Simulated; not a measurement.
# Tb4Pb2Zn10, a composed functional: a self-consistent calculation at fixed positions

Program: an electronic-structure code (development build), plane waves with its own PAW datasets. The cell is a known structure type with other elements put in, at an estimated volume. It was generated, and needn't be a real material.

## Input

Lengths are in Å, energies in eV and positions fractional. Keys for the starting density, mixing and convergence are left out.

```yaml
crystal:
  lattice:
    - [4.488779, 0.0, 0.0]
    - [2.24439, -8.365754, 0.0]
    - [0.0, 0.0, -9.178775]
  atoms:
    - { symbol: Tb, position: [0.79623, 0.40754, 0.75] }
    - { symbol: Tb, position: [0.20377, 0.59246, 0.25] }
    - { symbol: Tb, position: [0.0, 0.0, 0.0] }
    - { symbol: Tb, position: [0.0, 0.0, 0.5] }
    - { symbol: Pb, position: [0.44645, 0.1071, 0.75] }
    - { symbol: Pb, position: [0.55355, 0.8929, 0.25] }
    - { symbol: Zn, position: [0.18524, 0.62952, 0.89111] }
    - { symbol: Zn, position: [0.81476, 0.37048, 0.39111] }
    - { symbol: Zn, position: [0.81476, 0.37048, 0.10889] }
    - { symbol: Zn, position: [0.18524, 0.62952, 0.60889] }
    - { symbol: Zn, position: [0.34238, 0.31524, 0.98427] }
    - { symbol: Zn, position: [0.65762, 0.68476, 0.48427] }
    - { symbol: Zn, position: [0.65762, 0.68476, 0.01573] }
    - { symbol: Zn, position: [0.34238, 0.31524, 0.51573] }
    - { symbol: Zn, position: [0.60771, 0.78458, 0.75] }
    - { symbol: Zn, position: [0.39229, 0.21542, 0.25] }
kpoints:
  mp_grid: { grid: [4, 2, 2], shift: [0.5, 0.5, 0.0] }
magnetization:
  spin_polarized: false
scf:
  occupations: { method: fermi_dirac }
  lower_state_search: "off"
hamiltonian:
  pseudopotentials: { kind: paw }
  xc:
    exchange: { pbe: { weight: 1.0, kappa: 0.734, mu: 0.1613 } }
    correlation: { pbe: { weight: 1.0, beta: 0.0694 } }
basis:
  ecutwfc: 420
```

## Result

- Free energy: -95988.8071 eV per cell, -5999.3004 eV per atom (its zero depends on the PAW datasets)
- Energy extrapolated to zero smearing: -95987.0491 eV per cell
- Valence electrons: 224
- k-points at the start of the run: 8
- Spin: not polarised

Electrons near each atom are the smooth valence density's integral over a sphere (radii in Å: Tb 1.40, Pb 1.40, Zn 1.40). The spheres may overlap, only waves up to 11 Å⁻¹ are summed, and the values aren't ionic charges.

| Atom | Electrons |
|---|---|
| Tb 1 | 16.83 |
| Tb 2 | 16.83 |
| Tb 3 | 16.75 |
| Tb 4 | 16.75 |
| Pb 5 | 12.19 |
| Pb 6 | 12.19 |
| Zn 7 | 11.31 |
| Zn 8 | 11.31 |
| Zn 9 | 11.31 |
| Zn 10 | 11.31 |
| Zn 11 | 11.34 |
| Zn 12 | 11.34 |
| Zn 13 | 11.34 |
| Zn 14 | 11.34 |
| Zn 15 | 11.22 |
| Zn 16 | 11.22 |

Long-wave Fourier components of the smooth valence density, as its integral over the cell times exp(-iG·r), in electrons:

| h k l | d, Å | Re | Im |
|---|---|---|---|
| 0 1 0 | 8.366 | -18.8 | 0.00 |
| 0 1 1 | 6.183 | -4.38 | 0.00 |
| 0 1 -1 | 6.183 | 4.38 | 0.00 |
| 0 0 2 | 4.589 | 6.61 | 0.00 |
| 1 0 0 | 4.335 | -3.30 | 0.00 |
| 1 1 0 | 4.335 | -3.30 | 0.00 |
| 0 2 0 | 4.183 | -2.53 | 0.00 |
| 0 1 2 | 4.024 | 11.6 | 0.00 |
| 0 1 -2 | 4.024 | 11.6 | 0.00 |
| 1 0 1 | 3.920 | -6.76 | 0.00 |
| 1 0 -1 | 3.920 | 6.76 | 0.00 |
| 1 1 1 | 3.920 | 6.76 | 0.00 |
| 1 1 -1 | 3.920 | -6.76 | 0.00 |
| 0 2 1 | 3.806 | 6.46 | 0.00 |

This state isn't known to be the ground state.
